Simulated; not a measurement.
# CuN2Br2, a composed functional: a self-consistent calculation at fixed positions

Program: an electronic-structure code (development build), plane waves with its own PAW datasets. The cell is a known structure type with other elements put in, at an estimated volume. It was generated, and needn't be a real material.

## Input

Lengths are in Å, energies in eV and positions fractional. Keys for the starting density, mixing and convergence are left out.

```yaml
crystal:
  lattice:
    - [1.85956922, 3.22086219, 0.0]
    - [-1.85956922, 3.22086219, 0.0]
    - [0.0, 0.0, 6.40306419]
  atoms:
    - { symbol: Cu, position: [0.0, 0.0, 0.0], spin: 1.0 }
    - { symbol: "N", position: [0.33333, 0.33334, 0.2759] }
    - { symbol: "N", position: [0.66667, 0.66666, 0.7241] }
    - { symbol: Br, position: [0.33333, 0.33334, 0.622] }
    - { symbol: Br, position: [0.66667, 0.66666, 0.378] }
kpoints:
  mp_grid: { grid: [6, 6, 3], shift: [0, 0, 0] }
magnetization:
  spin_polarized: true
scf:
  occupations: { method: fermi_dirac, width: 0.0357 }
hamiltonian:
  pseudopotentials: { kind: paw }
  xc:
    exchange: pbe
    correlation: pbe
    exx: { coeff: 0.297, omega: 0.114 }
basis:
  ecutwfc: 420
```

## Result

- Free energy: -12946.5140 eV per cell, -2589.3028 eV per atom (its zero depends on the PAW datasets)
- Energy extrapolated to zero smearing: -12946.5119 eV per cell
- Valence electrons: 43
- k-points at the start of the run: 17
- Spin: collinear
- Total spin moment of the cell: about 0.3 μB

Electrons near each atom are the smooth valence density's integral over a sphere (radii in Å: Cu 1.40, N 1.02, Br 1.40). The spheres may overlap, only waves up to 11 Å⁻¹ are summed, and the values aren't ionic charges. The spin moments are the program's own, from other spheres that don't overlap.

| Atom | Electrons | Spin moment, μB |
|---|---|---|
| Cu 1 | 17.88 | 0.01 |
| N 2 | 4.46 | -1.08 |
| N 3 | 4.47 | 1.26 |
| Br 4 | 6.33 | 0.07 |
| Br 5 | 6.29 | -0.03 |

Long-wave Fourier components of the smooth valence density, as its integral over the cell times exp(-iG·r), in electrons:

| h k l | d, Å | Re | Im |
|---|---|---|---|
| 0 0 1 | 6.403 | 8.06 | 0.02 |
| 0 1 0 | 3.221 | 8.50 | -0.01 |
| 1 1 0 | 3.221 | 8.50 | 0.01 |
| 1 0 0 | 3.221 | 8.50 | -0.01 |
| 0 0 2 | 3.201 | 8.67 | -0.05 |
| 0 1 1 | 2.877 | 14.4 | 0.01 |
| 0 1 -1 | 2.877 | 19.0 | 0.02 |
| 1 1 1 | 2.877 | 19.0 | -0.02 |
| 1 1 -1 | 2.877 | 14.4 | -0.01 |
| 1 0 1 | 2.877 | 14.4 | 0.01 |
| 1 0 -1 | 2.877 | 19.0 | 0.02 |
| 0 1 2 | 2.271 | 13.8 | -0.02 |
| 0 1 -2 | 2.271 | 15.9 | -0.02 |
| 1 0 2 | 2.271 | 13.8 | -0.02 |

This state isn't known to be the ground state.
